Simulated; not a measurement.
# Pb2Ag2Br2O2, a composed functional +U: a self-consistent calculation at fixed positions

Program: an electronic-structure code (development build), plane waves with its own PAW datasets. The cell is strained, with displaced atoms. It was generated, and needn't be a real material.

## Input

Lengths are in Å, energies in eV and positions fractional. Keys for the starting density, mixing and convergence are left out.

```yaml
crystal:
  lattice:
    - [3.902438, 0.015575, 0.027209]
    - [0.015575, 3.914024, -0.003712]
    - [0.07566, -0.010322, 10.794132]
  atoms:
    - { symbol: Pb, position: [0.226044, 0.258033, 0.889359] }
    - { symbol: Pb, position: [0.750108, 0.746541, 0.103454] }
    - { symbol: Ag, position: [0.244623, 0.254774, 0.350724] }
    - { symbol: Ag, position: [0.744287, 0.720593, 0.648801] }
    - { symbol: Br, position: [0.235188, 0.204399, 0.586799] }
    - { symbol: Br, position: [0.725402, 0.757125, 0.399542] }
    - { symbol: O, position: [0.702529, 0.251086, 0.015168] }
    - { symbol: O, position: [0.239681, 0.748923, 0.998437] }
kpoints:
  mp_grid: { grid: [5, 5, 2], shift: [0.0, 0.0, 0.0] }
magnetization:
  spin_polarized: false
scf:
  occupations: { method: fermi_dirac, width: 0.0215 }
  lower_state_search: "off"
hamiltonian:
  pseudopotentials: { kind: paw }
  xc: { exchange: r2scan, correlation: pbe }
  hubbard:
    projectors: all-electron-ortho-atomic
    sites: [{ species: Br, l: p, u_eff: 3.82 }]
basis:
  ecutwfc: 500
```

## Result

- Free energy: -45765.4111 eV per cell, -5720.6764 eV per atom (its zero depends on the PAW datasets)
- Energy extrapolated to zero smearing: -45765.4111 eV per cell
- Valence electrons: 92
- k-points at the start of the run: 26
- Spin: not polarised

Electrons near each atom are the smooth valence density's integral over a sphere (radii in Å: Pb 1.40, Ag 1.40, Br 1.40, O 0.95). The spheres may overlap, only waves up to 11 Å⁻¹ are summed, and the values aren't ionic charges.

| Atom | Electrons |
|---|---|
| Pb 1 | 11.96 |
| Pb 2 | 12.12 |
| Ag 3 | 17.92 |
| Ag 4 | 17.87 |
| Br 5 | 6.31 |
| Br 6 | 6.31 |
| O 7 | 5.74 |
| O 8 | 5.74 |

Eigenvalues of the Hubbard occupation matrices (for one spin):

- Br 5 4p: 0.93 0.94 0.94
- Br 6 4p: 0.93 0.94 0.94

Long-wave Fourier components of the smooth valence density, as its integral over the cell times exp(-iG·r), in electrons:

| h k l | d, Å | Re | Im |
|---|---|---|---|
| 0 0 1 | 10.793 | -0.27 | -0.58 |
| 0 0 2 | 5.397 | 10.3 | -0.45 |
| 0 1 0 | 3.914 | -2.50 | -0.05 |
| 1 0 0 | 3.902 | -0.05 | -0.13 |
| 1 0 1 | 3.686 | -6.81 | 1.07 |
| 0 1 -1 | 3.682 | 7.90 | 1.90 |
| 0 1 1 | 3.677 | -7.58 | -1.01 |
| 1 0 -1 | 3.653 | 6.97 | -0.51 |
| 0 0 3 | 3.598 | 30.3 | -1.50 |
| 1 0 2 | 3.183 | 34.8 | 1.58 |
| 0 1 -2 | 3.171 | -32.5 | -0.57 |
| 0 1 2 | 3.165 | 34.6 | 1.50 |
| 1 0 -2 | 3.141 | -36.2 | -1.59 |
| 1 1 0 | 2.775 | -33.7 | -3.14 |

This state isn't known to be the ground state.
